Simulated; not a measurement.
# S8Na4As4, r2SCAN: a self-consistent calculation at fixed positions

Program: an electronic-structure code (development build), plane waves with its own PAW datasets. The cell is strained, with displaced atoms. It was generated, and needn't be a real material.

## Input

Lengths are in Å, energies in eV and positions fractional. Keys for the starting density, mixing and convergence are left out.

```yaml
crystal:
  lattice:
    - [4.363632, -0.169278, 4.348253]
    - [-0.029024, 11.226839, -0.432676]
    - [-3.714777, -0.14904, 4.142647]
  atoms:
    - { symbol: S, position: [0.591153, 0.131692, 0.240833] }
    - { symbol: S, position: [0.404491, 0.621016, 0.269014] }
    - { symbol: S, position: [0.408955, 0.876018, 0.772364] }
    - { symbol: S, position: [0.601456, 0.382762, 0.728611] }
    - { symbol: Na, position: [0.514061, 0.120917, 0.732121] }
    - { symbol: Na, position: [0.493086, 0.622509, 0.776545] }
    - { symbol: Na, position: [0.48841, 0.870857, 0.277678] }
    - { symbol: Na, position: [0.504756, 0.37781, 0.225651] }
    - { symbol: S, position: [0.027475, 0.157394, 0.618383] }
    - { symbol: S, position: [0.985862, 0.662104, 0.867537] }
    - { symbol: S, position: [0.976078, 0.84089, 0.349483] }
    - { symbol: S, position: [0.019064, 0.340814, 0.14082] }
    - { symbol: As, position: [0.960114, 0.144991, 0.219946] }
    - { symbol: As, position: [0.046432, 0.637655, 0.281867] }
    - { symbol: As, position: [0.03943, 0.859106, 0.784427] }
    - { symbol: As, position: [0.972071, 0.362797, 0.727235] }
kpoints:
  mp_grid: { grid: [3, 2, 3], shift: [0.5, 0.5, 0.5] }
magnetization:
  spin_polarized: false
scf:
  occupations: { method: fermi_dirac }
  lower_state_search: "off"
hamiltonian:
  pseudopotentials: { kind: paw }
  xc: r2scan
basis:
  ecutwfc: 500
```

## Result

- Free energy: -32670.1621 eV per cell, -2041.8851 eV per atom (its zero depends on the PAW datasets)
- Energy extrapolated to zero smearing: -32670.1619 eV per cell
- Valence electrons: 144
- k-points at the start of the run: 9
- Spin: not polarised

Electrons near each atom are the smooth valence density's integral over a sphere (radii in Å: S 1.32, Na 1.40, As 1.40). The spheres may overlap, only waves up to 11 Å⁻¹ are summed, and the values aren't ionic charges.

| Atom | Electrons |
|---|---|
| S 1 | 5.34 |
| S 2 | 5.37 |
| S 3 | 5.34 |
| S 4 | 5.30 |
| Na 5 | 8.25 |
| Na 6 | 8.25 |
| Na 7 | 8.25 |
| Na 8 | 8.25 |
| S 9 | 5.32 |
| S 10 | 5.34 |
| S 11 | 5.26 |
| S 12 | 5.36 |
| As 13 | 14.11 |
| As 14 | 13.99 |
| As 15 | 13.96 |
| As 16 | 13.91 |

Long-wave Fourier components of the smooth valence density, as the integral over the cell of the density times exp(-iG·r), in electrons:

| h k l | d, Å | Re | Im |
|---|---|---|---|
| 0 1 0 | 11.203 | -1.25 | 0.12 |
| 1 0 0 | 6.145 | 21.9 | -1.53 |
| 0 2 0 | 5.601 | -16.9 | 0.19 |
| 0 0 1 | 5.551 | 0.74 | -0.75 |
| 1 -1 0 | 5.514 | -16.6 | 1.45 |
| 1 1 0 | 5.270 | 15.8 | 0.24 |
| 0 1 -1 | 5.078 | -1.41 | 0.07 |
| 0 1 1 | 4.876 | -2.89 | 0.72 |
| 1 -2 0 | 4.255 | -16.2 | -0.45 |
| 1 0 1 | 4.227 | 0.32 | -0.05 |
| 1 -1 1 | 4.057 | 15.0 | -0.51 |
| 0 2 -1 | 4.047 | 20.2 | -1.03 |
| 1 2 0 | 4.033 | -15.1 | 0.63 |
| 1 0 -1 | 4.020 | 0.88 | 0.36 |

This state isn't known to be the ground state.
